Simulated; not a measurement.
# La2As4Co2, a composed functional: a self-consistent calculation at fixed positions

Program: an electronic-structure code (development build), plane waves with its own PAW datasets. The cell is a known structure type with other elements put in, then strained and with its atoms displaced. It was generated, and needn't be a real material.

## Input

Lengths are in Å, energies in eV and positions fractional. Keys for the starting density, mixing and convergence are left out.

```yaml
crystal:
  lattice:
    - [3.865836, 0.003059, -0.041706]
    - [0.003059, 3.908486, -0.005409]
    - [-0.105769, -0.013719, 9.778716]
  atoms:
    - { symbol: La, position: [0.243343, 0.303885, 0.235436] }
    - { symbol: La, position: [0.790517, 0.712277, 0.742163] }
    - { symbol: As, position: [0.739634, 0.240522, 0.000526] }
    - { symbol: As, position: [0.219277, 0.708142, 0.008677] }
    - { symbol: As, position: [0.712192, 0.738991, 0.305387] }
    - { symbol: As, position: [0.234664, 0.228419, 0.651104] }
    - { symbol: Co, position: [0.74624, 0.181448, 0.507004] }
    - { symbol: Co, position: [0.229458, 0.763836, 0.481257] }
kpoints:
  mp_grid: { grid: [5, 5, 2], shift: [0.5, 0.5, 0.0] }
magnetization:
  spin_polarized: false
scf:
  occupations: { method: fermi_dirac }
  lower_state_search: "off"
hamiltonian:
  pseudopotentials: { kind: paw }
  xc: { exchange: r2scan, correlation: pbesol }
basis:
  ecutwfc: 500
```

## Result

- Free energy: -42305.4026 eV per cell, -5288.1753 eV per atom (its zero depends on the PAW datasets)
- Energy extrapolated to zero smearing: -42305.3034 eV per cell
- Valence electrons: 116
- k-points at the start of the run: 26
- Spin: not polarised

Electrons near each atom are the smooth valence density's integral over a sphere (radii in Å: La 1.40, As 1.40, Co 1.39). The spheres may overlap, only waves up to 11 Å⁻¹ are summed, and the values aren't ionic charges.

| Atom | Electrons |
|---|---|
| La 1 | 8.57 |
| La 2 | 8.39 |
| As 3 | 14.15 |
| As 4 | 14.19 |
| As 5 | 14.48 |
| As 6 | 14.55 |
| Co 7 | 16.76 |
| Co 8 | 16.69 |

Long-wave Fourier components of the smooth valence density, as its integral over the cell times exp(-iG·r), in electrons:

| h k l | d, Å | Re | Im |
|---|---|---|---|
| 0 0 1 | 9.777 | -17.0 | -3.86 |
| 0 0 2 | 4.888 | 26.7 | -5.21 |
| 0 1 0 | 3.909 | 2.21 | 1.06 |
| 1 0 0 | 3.865 | 3.05 | -0.19 |
| 0 1 -1 | 3.633 | -22.2 | -2.41 |
| 0 1 1 | 3.626 | 2.30 | 3.22 |
| 1 0 -1 | 3.621 | -6.01 | -2.18 |
| 1 0 1 | 3.568 | 6.49 | 6.18 |
| 0 0 3 | 3.259 | 14.4 | 3.83 |
| 1 0 -2 | 3.064 | 16.2 | -1.16 |
| 0 1 -2 | 3.057 | 26.3 | -2.92 |
| 0 1 2 | 3.049 | -12.6 | -5.58 |
| 1 0 2 | 3.001 | -10.2 | -5.95 |
| 1 1 0 | 2.750 | 16.0 | 7.17 |

This state isn't known to be the ground state.
